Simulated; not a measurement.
# La2O2S2, PBE: a self-consistent calculation at fixed positions

Program: an electronic-structure code (development build), plane waves with its own PAW datasets. The cell is a known structure type with other elements put in, then strained and with its atoms displaced. It was generated, and needn't be a real material.

## Input

Lengths are in Å, energies in eV and positions fractional. Keys for the starting density, mixing and convergence are left out.

```yaml
crystal:
  lattice:
    - [4.166634, -0.004696, 0.001898]
    - [-0.004696, 3.989665, 0.021484]
    - [0.003306, 0.037422, 6.96272]
  atoms:
    - { symbol: La, position: [0.966487, 0.482499, 0.177804] }
    - { symbol: La, position: [0.479966, 0.046513, 0.802622] }
    - { symbol: O, position: [0.999448, 0.973533, 0.997193] }
    - { symbol: O, position: [0.505118, 0.484937, 0.997424] }
    - { symbol: S, position: [0.071028, 0.502311, 0.647959] }
    - { symbol: S, position: [0.486738, 0.017679, 0.359402] }
kpoints:
  mp_grid: { grid: [4, 5, 3], shift: [0.5, 0.0, 0.5] }
magnetization:
  spin_polarized: false
scf:
  occupations: { method: fermi_dirac }
  lower_state_search: "off"
hamiltonian:
  pseudopotentials: { kind: paw }
  xc: pbe
basis:
  ecutwfc: 420
```

## Result

- Free energy: -15447.4319 eV per cell, -2574.5720 eV per atom (its zero depends on the PAW datasets)
- Energy extrapolated to zero smearing: -15447.3305 eV per cell
- Valence electrons: 46
- k-points at the start of the run: 30
- Spin: not polarised

Electrons near each atom are the smooth valence density's integral over a sphere (radii in Å: La 1.40, O 0.95, S 1.32). The spheres may overlap, only waves up to 11 Å⁻¹ are summed, and the values aren't ionic charges.

| Atom | Electrons |
|---|---|
| La 1 | 8.28 |
| La 2 | 8.31 |
| O 3 | 5.64 |
| O 4 | 5.67 |
| S 5 | 5.19 |
| S 6 | 5.14 |

Long-wave Fourier components of the smooth valence density, as the integral over the cell of the density times exp(-iG·r), in electrons:

| h k l | d, Å | Re | Im |
|---|---|---|---|
| 0 0 1 | 6.962 | 11.9 | 0.76 |
| 1 0 0 | 4.167 | -0.49 | -1.36 |
| 0 1 0 | 3.990 | -0.26 | -2.39 |
| 1 0 1 | 3.577 | 3.45 | -2.97 |
| 1 0 -1 | 3.574 | -1.71 | 5.93 |
| 0 0 2 | 3.481 | 1.20 | -0.50 |
| 0 1 1 | 3.478 | -0.23 | 3.77 |
| 0 1 -1 | 3.446 | -1.33 | -4.05 |
| 1 -1 0 | 2.885 | -3.03 | -2.63 |
| 1 1 0 | 2.878 | -3.07 | 1.61 |
| 1 0 2 | 2.673 | 0.51 | -7.89 |
| 1 -1 -1 | 2.672 | 8.33 | -2.36 |
| 1 0 -2 | 2.670 | 0.40 | 8.79 |
| 1 1 1 | 2.668 | 6.10 | 0.09 |

This state isn't known to be the ground state.
